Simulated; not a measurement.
# Pb4Ni2Fe4, a composed functional: a self-consistent calculation at fixed positions

Program: an electronic-structure code (development build), plane waves with its own PAW datasets. The cell is a known structure type with other elements put in, at an estimated volume. It was generated, and needn't be a real material.

## Input

Lengths are in Å, energies in eV and positions fractional. Keys for the starting density, mixing and convergence are left out.

```yaml
crystal:
  lattice:
    - [5.568939, 0.0, 0.0]
    - [0.0, 4.441279, 0.0]
    - [0.0, 0.0, 7.581498]
  atoms:
    - { symbol: Pb, position: [0.25, 0.5, 0.803] }
    - { symbol: Pb, position: [0.75, 0.5, 0.197] }
    - { symbol: Ni, position: [0.0, 0.0, 0.0] }
    - { symbol: Ni, position: [0.5, 0.0, 0.0] }
    - { symbol: Fe, position: [0.25, 0.5, 0.154] }
    - { symbol: Fe, position: [0.75, 0.5, 0.846] }
    - { symbol: Fe, position: [0.0, 0.5, 0.5] }
    - { symbol: Fe, position: [0.5, 0.5, 0.5] }
    - { symbol: Pb, position: [0.25, 0.0, 0.374] }
    - { symbol: Pb, position: [0.75, 0.0, 0.626] }
kpoints:
  mp_grid: { grid: [3, 4, 3], shift: [0.5, 0.5, 0.0] }
magnetization:
  spin_polarized: false
scf:
  occupations: { method: fermi_dirac }
  lower_state_search: "off"
hamiltonian:
  pseudopotentials: { kind: paw }
  xc: { exchange: { b88: 0.51, rpw86: 0.49 }, correlation: lyp }
basis:
  ecutwfc: 420
```

## Result

- Free energy: -77515.3712 eV per cell, -7751.5371 eV per atom (its zero depends on the PAW datasets)
- Energy extrapolated to zero smearing: -77515.0635 eV per cell
- Valence electrons: 156
- k-points at the start of the run: 8
- Spin: not polarised

Electrons near each atom are the smooth valence density's integral over a sphere (radii in Å: Pb 1.40, Ni 1.38, Fe 1.40). The spheres may overlap, only waves up to 11 Å⁻¹ are summed, and the values aren't ionic charges.

| Atom | Electrons |
|---|---|
| Pb 1 | 12.17 |
| Pb 2 | 12.17 |
| Ni 3 | 17.29 |
| Ni 4 | 17.29 |
| Fe 5 | 15.47 |
| Fe 6 | 15.47 |
| Fe 7 | 15.62 |
| Fe 8 | 15.62 |
| Pb 9 | 12.16 |
| Pb 10 | 12.16 |

Long-wave Fourier components of the smooth valence density, as its integral over the cell times exp(-iG·r), in electrons:

| h k l | d, Å | Re | Im |
|---|---|---|---|
| 0 0 1 | 7.582 | 11.9 | 0.00 |
| 1 0 1 | 4.488 | -17.7 | 0.00 |
| 1 0 -1 | 4.488 | 17.7 | 0.00 |
| 0 1 0 | 4.441 | -23.0 | 0.00 |
| 0 1 1 | 3.832 | 22.3 | 0.00 |
| 0 1 -1 | 3.832 | 22.3 | 0.00 |
| 0 0 2 | 3.791 | 31.9 | 0.00 |
| 1 1 1 | 3.157 | -6.70 | 0.00 |
| 1 1 -1 | 3.157 | 6.70 | 0.00 |
| 1 -1 1 | 3.157 | -6.70 | 0.00 |
| 1 -1 -1 | 3.157 | 6.70 | 0.00 |
| 1 0 2 | 3.134 | 3.30 | 0.00 |
| 1 0 -2 | 3.134 | -3.30 | 0.00 |
| 0 1 2 | 2.883 | 23.5 | 0.00 |

This state isn't known to be the ground state.
